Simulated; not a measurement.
# HfI2, PBE: a self-consistent calculation at fixed positions

Program: an electronic-structure code (development build), plane waves with its own PAW datasets. The cell is a known structure type with other elements put in, then strained and with its atoms displaced. It was generated, and needn't be a real material.

## Input

Lengths are in Å, energies in eV and positions fractional. Keys for the starting density, mixing and convergence are left out.

```yaml
crystal:
  lattice:
    - [4.249462, 0.039669, -0.030259]
    - [-2.090377, 3.558751, 0.11537]
    - [-0.049607, 0.18976, 7.039668]
  atoms:
    - { symbol: Hf, position: [0.987116, 0.017534, 0.998218] }
    - { symbol: I, position: [0.295962, 0.604608, 0.267437] }
    - { symbol: I, position: [0.6467, 0.258331, 0.779026] }
kpoints:
  mp_grid: { grid: [5, 5, 3], shift: [0.5, 0.0, 0.0] }
magnetization:
  spin_polarized: false
scf:
  occupations: { method: methfessel_paxton, width: 0.1331 }
  lower_state_search: "off"
hamiltonian:
  pseudopotentials: { kind: paw }
  xc: pbe
basis:
  ecutwfc: 420
```

## Result

- Free energy: -30747.7165 eV per cell, -10249.2388 eV per atom (its zero depends on the PAW datasets)
- Energy extrapolated to zero smearing: -30747.7165 eV per cell
- Valence electrons: 60
- k-points at the start of the run: 38
- Spin: not polarised

Electrons near each atom are the smooth valence density's integral over a sphere (radii in Å: Hf 1.40, I 1.40). The spheres may overlap, only waves up to 11 Å⁻¹ are summed, and the values aren't ionic charges.

| Atom | Electrons |
|---|---|
| Hf 1 | 23.94 |
| I 2 | 15.10 |
| I 3 | 15.21 |

Long-wave Fourier components of the smooth valence density, as its integral over the cell times exp(-iG·r), in electrons:

| h k l | d, Å | Re | Im |
|---|---|---|---|
| 0 0 1 | 7.031 | 24.9 | 0.09 |
| 1 0 0 | 3.684 | 8.99 | -0.34 |
| 1 -1 0 | 3.621 | 5.91 | 7.09 |
| 0 1 0 | 3.574 | 9.33 | -6.62 |
| 0 0 2 | 3.515 | -2.82 | 7.04 |
| 1 0 1 | 3.284 | -1.45 | 1.02 |
| 1 -1 -1 | 3.274 | 0.02 | 5.23 |
| 0 1 1 | 3.260 | 36.1 | 3.42 |
| 1 0 -1 | 3.243 | 36.0 | 7.26 |
| 1 -1 1 | 3.167 | 33.0 | -2.74 |
| 0 1 -1 | 3.117 | 1.86 | -12.5 |
| 0 1 2 | 2.578 | 24.6 | -0.08 |
| 1 -1 -2 | 2.575 | 24.4 | 3.02 |
| 1 0 2 | 2.563 | 22.0 | 0.85 |

This state isn't known to be the ground state.
